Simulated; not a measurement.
# S3GeHgCu2, r2SCAN: a self-consistent calculation at fixed positions

Program: an electronic-structure code (development build), plane waves with its own PAW datasets. The cell is a crystal's, with a point defect. It was generated, and needn't be a real material.

## Input

Lengths are in Å, energies in eV and positions fractional. Keys for the starting density, mixing and convergence are left out.

```yaml
crystal:
  lattice:
    - [-0.046354, 5.517801, -0.040855]
    - [5.375684, -0.046354, -0.093515]
    - [2.754497, 2.774969, -5.331495]
  atoms:
    - { symbol: S, position: [0.413445, 0.400499, 0.717608] }
    - { symbol: S, position: [0.619917, 0.140932, 0.263567] }
    - { symbol: S, position: [0.843563, 0.893478, 0.73221] }
    - { symbol: Ge, position: [0.51055, 0.493049, 0.999479] }
    - { symbol: Hg, position: [0.989114, 0.009612, 0.012087] }
    - { symbol: Cu, position: [0.740263, 0.253774, 0.490759] }
    - { symbol: Cu, position: [0.243079, 0.736723, 0.51246] }
kpoints:
  mp_grid: { grid: [4, 4, 4], shift: [0.0, 0.0, 0.0] }
magnetization:
  spin_polarized: true
  magnetic_field: 286.21
scf:
  occupations: { method: fermi_dirac }
hamiltonian:
  pseudopotentials: { kind: paw }
  xc: r2scan
total_charge: 1
basis:
  ecutwfc: 500
```

## Result

- Free energy: -34117.9895 eV per cell, -4873.9985 eV per atom (its zero depends on the PAW datasets)
- Energy extrapolated to zero smearing: -34117.9378 eV per cell
- Valence electrons: 89
- k-points at the start of the run: 36
- Spin: collinear
- Total spin moment of the cell: about 0.4 μB

Electrons near each atom are the smooth valence density's integral over a sphere (radii in Å: S 1.32, Ge 1.40, Hg 1.40, Cu 1.40). The spheres may overlap, only waves up to 11 Å⁻¹ are summed, and the values aren't ionic charges. The spin moments are the program's own, from other spheres that don't overlap.

| Atom | Electrons | Spin moment, μB |
|---|---|---|
| S 1 | 5.41 | 0.04 |
| S 2 | 5.49 | 0.04 |
| S 3 | 5.40 | 0.03 |
| Ge 4 | 12.92 | 0.04 |
| Hg 5 | 18.59 | 0.01 |
| Cu 6 | 18.76 | 0.05 |
| Cu 7 | 18.34 | 0.04 |

Long-wave Fourier components of the smooth valence density, as its integral over the cell times exp(-iG·r), in electrons:

| h k l | d, Å | Re | Im |
|---|---|---|---|
| 0 0 1 | 5.261 | -7.32 | 3.62 |
| 1 0 1 | 4.917 | 9.71 | 2.45 |
| 1 0 0 | 4.856 | -0.20 | 6.20 |
| 0 1 1 | 4.854 | 0.50 | -5.06 |
| 0 1 0 | 4.719 | 5.40 | -4.69 |
| 1 -1 0 | 3.883 | -2.93 | 0.41 |
| 1 1 1 | 3.816 | -9.90 | -4.02 |
| 1 -1 -1 | 3.146 | 52.4 | -5.49 |
| 1 1 2 | 3.142 | 52.3 | -8.46 |
| 1 -1 1 | 3.103 | 50.2 | 7.96 |
| 1 1 0 | 3.039 | 52.4 | 10.1 |
| 0 1 2 | 2.985 | 3.50 | -0.55 |
| 1 0 2 | 2.981 | 0.76 | -2.96 |
| 1 0 -1 | 2.940 | 0.61 | 1.04 |

This state isn't known to be the ground state.
